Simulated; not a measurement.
# Cd2Ni6N2, PBE: a self-consistent calculation at fixed positions

Program: an electronic-structure code (development build), plane waves with its own PAW datasets. The cell is strained, with displaced atoms. It was generated, and needn't be a real material.

## Input

Lengths are in Å, energies in eV and positions fractional. Keys for the starting density, mixing and convergence are left out.

```yaml
crystal:
  lattice:
    - [3.797501, 0.004213, -3.756977]
    - [0.013923, 3.646718, 0.00971]
    - [3.669751, 0.023634, 3.629227]
  atoms:
    - { symbol: Cd, position: [0.00246, 0.006825, 0.988121] }
    - { symbol: Cd, position: [0.486597, 0.007655, 0.496441] }
    - { symbol: Ni, position: [0.245537, 0.507563, 0.743593] }
    - { symbol: Ni, position: [0.748375, 0.513442, 0.247181] }
    - { symbol: Ni, position: [0.996372, 0.993419, 0.506507] }
    - { symbol: Ni, position: [0.503356, 0.999577, 0.996341] }
    - { symbol: Ni, position: [0.246265, 0.485628, 0.251566] }
    - { symbol: Ni, position: [0.750494, 0.505803, 0.746171] }
    - { symbol: "N", position: [0.007632, 0.497745, 0.506851] }
    - { symbol: "N", position: [0.501852, 0.508485, 0.003449] }
kpoints:
  mp_grid: { grid: [4, 5, 4], shift: [0.5, 0.5, 0.0] }
magnetization:
  spin_polarized: false
scf:
  occupations: { method: fermi_dirac }
  lower_state_search: "off"
hamiltonian:
  pseudopotentials: { kind: paw }
  xc: pbe
basis:
  ecutwfc: 420
```

## Result

- Free energy: -52314.3357 eV per cell, -5231.4336 eV per atom (its zero depends on the PAW datasets)
- Energy extrapolated to zero smearing: -52314.2315 eV per cell
- Valence electrons: 158
- k-points at the start of the run: 40
- Spin: not polarised

Electrons near each atom are the smooth valence density's integral over a sphere (radii in Å: Cd 1.40, Ni 1.38, N 1.02). The spheres may overlap, only waves up to 11 Å⁻¹ are summed, and the values aren't ionic charges.

| Atom | Electrons |
|---|---|
| Cd 1 | 19.23 |
| Cd 2 | 19.23 |
| Ni 3 | 18.68 |
| Ni 4 | 18.47 |
| Ni 5 | 18.72 |
| Ni 6 | 18.69 |
| Ni 7 | 18.63 |
| Ni 8 | 18.60 |
| N 9 | 5.37 |
| N 10 | 5.29 |

Long-wave Fourier components of the smooth valence density, as its integral over the cell times exp(-iG·r), in electrons:

| h k l | d, Å | Re | Im |
|---|---|---|---|
| 1 0 0 | 5.342 | 0.78 | -1.16 |
| 0 0 1 | 5.161 | -0.95 | 2.01 |
| 1 0 1 | 3.732 | -6.95 | 4.17 |
| 1 0 -1 | 3.691 | -6.88 | -0.35 |
| 0 1 0 | 3.647 | -6.73 | 0.58 |
| 1 1 0 | 3.014 | -2.89 | -0.28 |
| 1 -1 0 | 3.010 | 1.76 | -0.99 |
| 0 1 1 | 2.991 | -0.46 | 1.20 |
| 0 1 -1 | 2.965 | 1.97 | -1.67 |
| 2 0 0 | 2.671 | 4.72 | -0.15 |
| 1 1 1 | 2.618 | 4.60 | 1.64 |
| 1 -1 -1 | 2.601 | 4.51 | 3.23 |
| 1 -1 1 | 2.598 | 4.50 | 0.46 |
| 1 1 -1 | 2.587 | 4.57 | -5.01 |

This state isn't known to be the ground state.
